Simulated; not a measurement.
# HgO, r2SCAN: a self-consistent calculation at fixed positions

Program: an electronic-structure code (development build), plane waves with its own PAW datasets. The cell is a known structure type with other elements put in, at an estimated volume. It was generated, and needn't be a real material.

## Input

Lengths are in Å, energies in eV and positions fractional. Keys for the starting density, mixing and convergence are left out.

```yaml
crystal:
  lattice:
    - [0.0, 2.473756, 2.473756]
    - [2.473756, 0.0, 2.473756]
    - [2.473756, 2.473756, 0.0]
  atoms:
    - { symbol: Hg, position: [0.0, 0.0, 0.0] }
    - { symbol: O, position: [0.5, 0.5, 0.5] }
kpoints:
  mp_grid: { grid: [6, 6, 6], shift: [0.0, 0.0, 0.0] }
magnetization:
  spin_polarized: false
scf:
  occupations: { method: fermi_dirac }
  lower_state_search: "off"
hamiltonian:
  pseudopotentials: { kind: paw }
  xc: r2scan
basis:
  ecutwfc: 500
```

## Result

- Free energy: -14394.2516 eV per cell, -7197.1258 eV per atom (its zero depends on the PAW datasets)
- Energy extrapolated to zero smearing: -14394.2436 eV per cell
- Valence electrons: 26
- k-points at the start of the run: 16
- Spin: not polarised

Electrons near each atom are the smooth valence density's integral over a sphere (radii in Å: Hg 1.40, O 0.95). The spheres may overlap, only waves up to 11 Å⁻¹ are summed, and the values aren't ionic charges.

| Atom | Electrons |
|---|---|
| Hg 1 | 18.38 |
| O 2 | 5.49 |

Long-wave Fourier components of the smooth valence density, as the integral over the cell of the density times exp(-iG·r), in electrons:

| h k l | d, Å | Re | Im |
|---|---|---|---|
| 0 0 1 | 2.856 | 7.69 | 0.00 |
| 0 1 0 | 2.856 | 7.69 | 0.00 |
| 1 0 0 | 2.856 | 7.69 | 0.00 |
| 1 1 1 | 2.856 | 7.69 | 0.00 |
| 0 1 1 | 2.474 | 14.2 | 0.00 |
| 1 0 1 | 2.474 | 14.2 | 0.00 |
| 1 1 0 | 2.474 | 14.2 | 0.00 |
| 0 1 -1 | 1.749 | 8.58 | 0.00 |
| 1 0 -1 | 1.749 | 8.58 | 0.00 |
| 1 1 2 | 1.749 | 8.58 | 0.00 |
| 1 2 1 | 1.749 | 8.58 | 0.00 |
| 1 -1 0 | 1.749 | 8.58 | 0.00 |
| 2 1 1 | 1.749 | 8.58 | 0.00 |
| 0 1 2 | 1.492 | 2.59 | 0.00 |

This state isn't known to be the ground state.
